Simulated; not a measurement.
# Ca4P6Li2H2, r2SCAN: a self-consistent calculation at fixed positions

Program: an electronic-structure code (development build), plane waves with its own PAW datasets. The cell is a known structure type with other elements put in, at an estimated volume. It was generated, and needn't be a real material.

## Input

Lengths are in Å, energies in eV and positions fractional. Keys for the starting density, mixing and convergence are left out.

```yaml
crystal:
  lattice:
    - [7.492288, 0.0, 0.0]
    - [0.0, 7.492288, 0.0]
    - [0.0, 0.0, 4.119463]
  atoms:
    - { symbol: Ca, position: [0.18142, 0.68142, 0.5] }
    - { symbol: Ca, position: [0.31858, 0.18142, 0.5] }
    - { symbol: Ca, position: [0.81858, 0.31858, 0.5] }
    - { symbol: Ca, position: [0.68142, 0.81858, 0.5] }
    - { symbol: P, position: [0.63735, 0.13735, 0.0] }
    - { symbol: P, position: [0.86265, 0.63735, 0.0] }
    - { symbol: P, position: [0.36265, 0.86265, 0.0] }
    - { symbol: P, position: [0.13735, 0.36265, 0.0] }
    - { symbol: P, position: [0.0, 0.5, 0.0] }
    - { symbol: P, position: [0.5, 0.0, 0.0] }
    - { symbol: Li, position: [0.0, 0.0, 0.0] }
    - { symbol: Li, position: [0.5, 0.5, 0.0] }
    - { symbol: H, position: [0.0, 0.0, 0.5] }
    - { symbol: H, position: [0.5, 0.5, 0.5] }
kpoints:
  mp_grid: { grid: [3, 3, 5], shift: [0.0, 0.0, 0.0] }
magnetization:
  spin_polarized: false
scf:
  occupations: { method: fermi_dirac, width: 0.0216 }
  lower_state_search: "off"
hamiltonian:
  pseudopotentials: { kind: paw }
  xc: r2scan
basis:
  ecutwfc: 500
```

## Result

- Free energy: -12249.9527 eV per cell, -874.9966 eV per atom (its zero depends on the PAW datasets)
- Energy extrapolated to zero smearing: -12249.9505 eV per cell
- Valence electrons: 78
- k-points at the start of the run: 9
- Spin: not polarised

Electrons near each atom are the smooth valence density's integral over a sphere (radii in Å: Ca 1.40, P 1.39, Li 1.40, H 0.66). The spheres may overlap, only waves up to 11 Å⁻¹ are summed, and the values aren't ionic charges.

| Atom | Electrons |
|---|---|
| Ca 1 | 8.55 |
| Ca 2 | 8.55 |
| Ca 3 | 8.55 |
| Ca 4 | 8.55 |
| P 5 | 5.88 |
| P 6 | 5.88 |
| P 7 | 5.88 |
| P 8 | 5.88 |
| P 9 | 7.36 |
| P 10 | 7.36 |
| Li 11 | 2.65 |
| Li 12 | 2.65 |
| H 13 | 0.60 |
| H 14 | 0.60 |

Long-wave Fourier components of the smooth valence density, as its integral over the cell times exp(-iG·r), in electrons:

| h k l | d, Å | Re | Im |
|---|---|---|---|
| 1 1 0 | 5.298 | -12.3 | 0.00 |
| 1 -1 0 | 5.298 | -12.3 | 0.00 |
| 0 0 1 | 4.120 | -7.47 | 0.00 |
| 0 2 0 | 3.746 | -7.55 | 0.00 |
| 2 0 0 | 3.746 | -7.55 | 0.00 |
| 1 2 0 | 3.351 | -9.76 | 0.00 |
| 1 -2 0 | 3.351 | 9.76 | 0.00 |
| 2 1 0 | 3.351 | 9.76 | 0.00 |
| 2 -1 0 | 3.351 | -9.76 | 0.00 |
| 1 1 1 | 3.252 | -1.68 | 0.00 |
| 1 1 -1 | 3.252 | -1.68 | 0.00 |
| 1 -1 1 | 3.252 | -1.68 | 0.00 |
| 1 -1 -1 | 3.252 | -1.68 | 0.00 |
| 0 2 1 | 2.772 | 18.2 | 0.00 |

This state isn't known to be the ground state.
